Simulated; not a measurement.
# CuN3, r2SCAN0: a self-consistent calculation at fixed positions

Program: an electronic-structure code (development build), plane waves with its own PAW datasets. The cell is a known structure type with other elements put in, then strained and with its atoms displaced. It was generated, and needn't be a real material.

## Input

Lengths are in Å, energies in eV and positions fractional. Keys for the starting density, mixing and convergence are left out.

```yaml
crystal:
  lattice:
    - [3.245734, 0.029966, 0.000171]
    - [0.029966, 3.146563, 0.017943]
    - [0.000171, 0.017943, 3.094566]
  atoms:
    - { symbol: Cu, position: [0.982739, 0.036135, 0.00895], spin: 1.0 }
    - { symbol: "N", position: [0.019285, 0.500242, 0.533265] }
    - { symbol: "N", position: [0.489235, 0.997571, 0.517343] }
    - { symbol: "N", position: [0.547927, 0.458246, 0.068624] }
kpoints:
  mp_grid: { grid: [6, 6, 6], shift: [0, 0, 0] }
magnetization:
  spin_polarized: true
scf:
  occupations: { method: cold, width: 0.0118 }
hamiltonian:
  pseudopotentials: { kind: paw }
  xc: r2scan0
basis:
  ecutwfc: 500
```

## Result

- Free energy: -7768.4315 eV per cell, -1942.1079 eV per atom (its zero depends on the PAW datasets)
- Energy extrapolated to zero smearing: -7768.4315 eV per cell
- Valence electrons: 34
- k-points at the start of the run: 112
- Spin: collinear
- Total spin moment of the cell: about -1.8 μB

Electrons near each atom are the smooth valence density's integral over a sphere (radii in Å: Cu 1.40, N 1.02). The spheres may overlap, only waves up to 11 Å⁻¹ are summed, and the values aren't ionic charges. The spin moments are the program's own, from other spheres that don't overlap.

| Atom | Electrons | Spin moment, μB |
|---|---|---|
| Cu 1 | 19.18 | -0.09 |
| N 2 | 4.51 | -1.28 |
| N 3 | 4.48 | -1.25 |
| N 4 | 4.44 | 0.96 |

Long-wave Fourier components of the smooth valence density, as its integral over the cell times exp(-iG·r), in electrons:

| h k l | d, Å | Re | Im |
|---|---|---|---|
| 1 0 0 | 3.245 | 11.7 | 2.00 |
| 0 1 0 | 3.146 | 11.3 | -4.15 |
| 0 0 1 | 3.094 | 11.1 | -1.11 |
| 1 1 0 | 2.280 | 10.1 | -1.50 |
| 1 0 -1 | 2.240 | 9.87 | 1.96 |
| 1 0 1 | 2.240 | 10.7 | 2.90 |
| 1 -1 0 | 2.238 | 9.01 | 3.11 |
| 0 1 1 | 2.219 | 9.51 | -3.36 |
| 0 1 -1 | 2.193 | 10.2 | -3.39 |
| 1 1 1 | 1.843 | 15.4 | -3.22 |
| 1 1 -1 | 1.829 | 15.5 | 0.41 |
| 1 -1 -1 | 1.821 | 14.7 | 4.26 |
| 1 -1 1 | 1.806 | 14.2 | 0.99 |
| 2 0 0 | 1.623 | 12.7 | 1.20 |

This state isn't known to be the ground state.
